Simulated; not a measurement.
# Pb2Bi2Cl2O4, PBE: a self-consistent calculation at fixed positions

Program: an electronic-structure code (development build), plane waves with its own PAW datasets. The cell is a crystal's, with a point defect. It was generated, and needn't be a real material.

## Input

Lengths are in Å, energies in eV and positions fractional. Keys for the starting density, mixing and convergence are left out.

```yaml
crystal:
  lattice:
    - [-5.737582, -0.032885, 0.023117]
    - [-0.032581, -5.617857, 0.038307]
    - [2.843268, -0.026245, 6.364365]
  atoms:
    - { symbol: Pb, position: [0.411109, 0.721882, 0.790448] }
    - { symbol: Pb, position: [0.566604, 0.245726, 0.176903] }
    - { symbol: Bi, position: [0.117988, 0.732989, 0.220793] }
    - { symbol: Bi, position: [0.844472, 0.275423, 0.800039] }
    - { symbol: Cl, position: [0.752317, 0.783928, 0.474515] }
    - { symbol: O, position: [0.287691, 0.271645, 0.495653] }
    - { symbol: O, position: [0.763992, 0.971327, 0.024068] }
    - { symbol: O, position: [0.160744, 0.54214, 0.955541] }
    - { symbol: O, position: [0.254322, 0.963512, 0.978527] }
    - { symbol: Cl, position: [0.760038, 0.496169, 0.019565] }
kpoints:
  mp_grid: { grid: [4, 3, 3], shift: [0.0, 0.5, 0.5] }
magnetization:
  spin_polarized: false
scf:
  occupations: { method: gaussian, width: 0.0818 }
  lower_state_search: "off"
hamiltonian:
  pseudopotentials: { kind: paw }
  xc: pbe
basis:
  ecutwfc: 420
```

## Result

- Free energy: -53026.5661 eV per cell, -5302.6566 eV per atom (its zero depends on the PAW datasets)
- Energy extrapolated to zero smearing: -53026.5661 eV per cell
- Valence electrons: 96
- k-points at the start of the run: 19
- Spin: not polarised

Electrons near each atom are the smooth valence density's integral over a sphere (radii in Å: Pb 1.40, Bi 1.40, Cl 1.28, O 0.95). The spheres may overlap, only waves up to 11 Å⁻¹ are summed, and the values aren't ionic charges.

| Atom | Electrons |
|---|---|
| Pb 1 | 12.03 |
| Pb 2 | 12.01 |
| Bi 3 | 12.65 |
| Bi 4 | 12.79 |
| Cl 5 | 6.16 |
| O 6 | 5.32 |
| O 7 | 5.58 |
| O 8 | 5.62 |
| O 9 | 5.53 |
| Cl 10 | 6.89 |

Long-wave Fourier components of the smooth valence density, as the integral over the cell of the density times exp(-iG·r), in electrons:

| h k l | d, Å | Re | Im |
|---|---|---|---|
| 0 0 1 | 6.375 | 25.0 | 0.09 |
| 0 1 0 | 5.617 | -4.38 | 3.50 |
| 1 0 0 | 5.247 | -1.87 | 1.24 |
| 1 0 -1 | 5.216 | 4.53 | 4.36 |
| 0 1 1 | 4.243 | 1.12 | -2.81 |
| 0 1 -1 | 4.187 | -2.54 | 4.04 |
| 1 1 0 | 3.866 | 12.1 | 6.27 |
| 1 1 -1 | 3.832 | -13.4 | -5.81 |
| 1 -1 -1 | 3.813 | 5.55 | 0.20 |
| 1 -1 0 | 3.804 | -17.6 | -2.73 |
| 1 0 1 | 3.428 | -0.16 | 1.24 |
| 1 0 -2 | 3.402 | -0.73 | -3.37 |
| 0 0 2 | 3.188 | -1.29 | 2.36 |
| 1 1 1 | 2.950 | 33.8 | 3.07 |

This state isn't known to be the ground state.
